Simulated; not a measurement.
# TbPd3, a composed functional: a self-consistent calculation at fixed positions

Program: an electronic-structure code (development build), plane waves with its own PAW datasets. The cell is a known structure type with other elements put in, at an estimated volume. It was generated, and needn't be a real material.

## Input

Lengths are in Å, energies in eV and positions fractional. Keys for the starting density, mixing and convergence are left out.

```yaml
crystal:
  lattice:
    - [4.04593, 0.0, 0.0]
    - [0.0, 4.04593, 0.0]
    - [0.0, 0.0, 4.04593]
  atoms:
    - { symbol: Tb, position: [0.0, 0.0, 0.0] }
    - { symbol: Pd, position: [0.0, 0.5, 0.5] }
    - { symbol: Pd, position: [0.5, 0.0, 0.5] }
    - { symbol: Pd, position: [0.5, 0.5, 0.0] }
kpoints:
  mp_grid: { grid: [3, 3, 3], shift: [0, 0, 0] }
magnetization:
  spin_polarized: false
scf:
  occupations: { method: fermi_dirac }
hamiltonian:
  pseudopotentials: { kind: paw }
  xc:
    exchange: pbe
    correlation: pbe
    exx: { coeff: 0.156, omega: 0.138 }
basis:
  ecutwfc: 420
```

## Result

The hybrid ran on the mesh above. Its free energy and density were then corrected to a 5×5×5 mesh, by adding the change that a PBE run showed between the two meshes.

- Free energy: -30864.6544 eV per cell, -7716.1636 eV per atom (its zero depends on the PAW datasets)
- Valence electrons: 73
- Spin: not polarised

Electrons near each atom are the smooth valence density's integral over a sphere (radii in Å: Tb 1.40, Pd 1.40). The spheres may overlap, only waves up to 11 Å⁻¹ are summed, and the values aren't ionic charges.

| Atom | Electrons |
|---|---|
| Tb 1 | 17.00 |
| Pd 2 | 17.44 |
| Pd 3 | 17.44 |
| Pd 4 | 17.44 |

Long-wave Fourier components of the smooth valence density, as its integral over the cell times exp(-iG·r), in electrons:

| h k l | d, Å | Re | Im |
|---|---|---|---|
| 0 0 1 | 4.046 | -0.12 | 0.00 |
| 0 1 0 | 4.046 | -0.12 | 0.00 |
| 1 0 0 | 4.046 | -0.12 | 0.00 |
| 0 1 1 | 2.861 | -0.13 | 0.00 |
| 0 1 -1 | 2.861 | -0.13 | 0.00 |
| 1 0 1 | 2.861 | -0.13 | 0.00 |
| 1 0 -1 | 2.861 | -0.13 | 0.00 |
| 1 1 0 | 2.861 | -0.13 | 0.00 |
| 1 -1 0 | 2.861 | -0.13 | 0.00 |
| 1 1 1 | 2.336 | 36.5 | 0.00 |
| 1 1 -1 | 2.336 | 36.5 | 0.00 |
| 1 -1 1 | 2.336 | 36.5 | 0.00 |
| 1 -1 -1 | 2.336 | 36.5 | 0.00 |
| 0 0 2 | 2.023 | 30.3 | 0.00 |

This state isn't known to be the ground state.
